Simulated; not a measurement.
# MnNbF6, r2SCAN: a self-consistent calculation at fixed positions

Program: an electronic-structure code (development build), plane waves with its own PAW datasets. The cell is strained, with displaced atoms. It was generated, and needn't be a real material.

## Input

Lengths are in Å, energies in eV and positions fractional. Keys for the starting density, mixing and convergence are left out.

```yaml
crystal:
  lattice:
    - [5.213646, 0.016956, -0.132196]
    - [-2.592139, 4.484562, 0.101357]
    - [-0.127616, -2.959069, 4.834896]
  atoms:
    - { symbol: Mn, position: [0.504103, 0.942343, 0.48389] }
    - { symbol: Nb, position: [0.024842, 0.031544, 0.009924] }
    - { symbol: F, position: [0.341725, 0.471881, 0.224883] }
    - { symbol: F, position: [0.780461, 0.117448, 0.265464] }
    - { symbol: F, position: [0.114823, 0.919965, 0.250879] }
    - { symbol: F, position: [0.689141, 0.520168, 0.76234] }
    - { symbol: F, position: [0.17828, 0.894874, 0.720444] }
    - { symbol: F, position: [0.845574, 0.062, 0.736889] }
kpoints:
  mp_grid: { grid: [4, 5, 4], shift: [0.5, 0.5, 0.0] }
magnetization:
  spin_polarized: false
scf:
  occupations: { method: fermi_dirac, width: 0.013 }
  lower_state_search: "off"
hamiltonian:
  pseudopotentials: { kind: paw }
  xc: r2scan
basis:
  ecutwfc: 500
```

## Result

- Free energy: -13328.0925 eV per cell, -1666.0116 eV per atom (its zero depends on the PAW datasets)
- Energy extrapolated to zero smearing: -13328.0925 eV per cell
- Valence electrons: 70
- k-points at the start of the run: 40
- Spin: not polarised

Electrons near each atom are the smooth valence density's integral over a sphere (radii in Å: Mn 1.40, Nb 1.40, F 0.96). The spheres may overlap, only waves up to 11 Å⁻¹ are summed, and the values aren't ionic charges.

| Atom | Electrons |
|---|---|
| Mn 1 | 14.61 |
| Nb 2 | 12.73 |
| F 3 | 6.90 |
| F 4 | 6.76 |
| F 5 | 6.82 |
| F 6 | 6.75 |
| F 7 | 6.80 |
| F 8 | 6.85 |

Long-wave Fourier components of the smooth valence density, as the integral over the cell of the density times exp(-iG·r), in electrons:

| h k l | d, Å | Re | Im |
|---|---|---|---|
| 0 0 1 | 4.853 | -4.10 | -1.80 |
| 1 -1 0 | 4.355 | 3.79 | 3.49 |
| 1 0 0 | 4.274 | 2.93 | 1.20 |
| 0 1 -1 | 4.274 | -1.86 | -4.86 |
| 1 0 -1 | 3.902 | 26.6 | -3.86 |
| 0 1 0 | 3.850 | 27.1 | 2.51 |
| 1 -1 1 | 3.740 | 29.4 | -3.04 |
| 1 -1 -1 | 2.901 | 8.46 | -3.82 |
| 0 1 -2 | 2.807 | 7.79 | 1.99 |
| 1 0 1 | 2.788 | 7.31 | 0.26 |
| 1 1 -1 | 2.604 | 2.73 | 1.79 |
| 2 -1 0 | 2.604 | 3.84 | -9.51 |
| 1 -2 1 | 2.588 | 1.18 | -2.96 |
| 1 0 -2 | 2.488 | -4.81 | 0.46 |

This state isn't known to be the ground state. Spin polarisation was switched off, and a magnetic state may lie much lower.
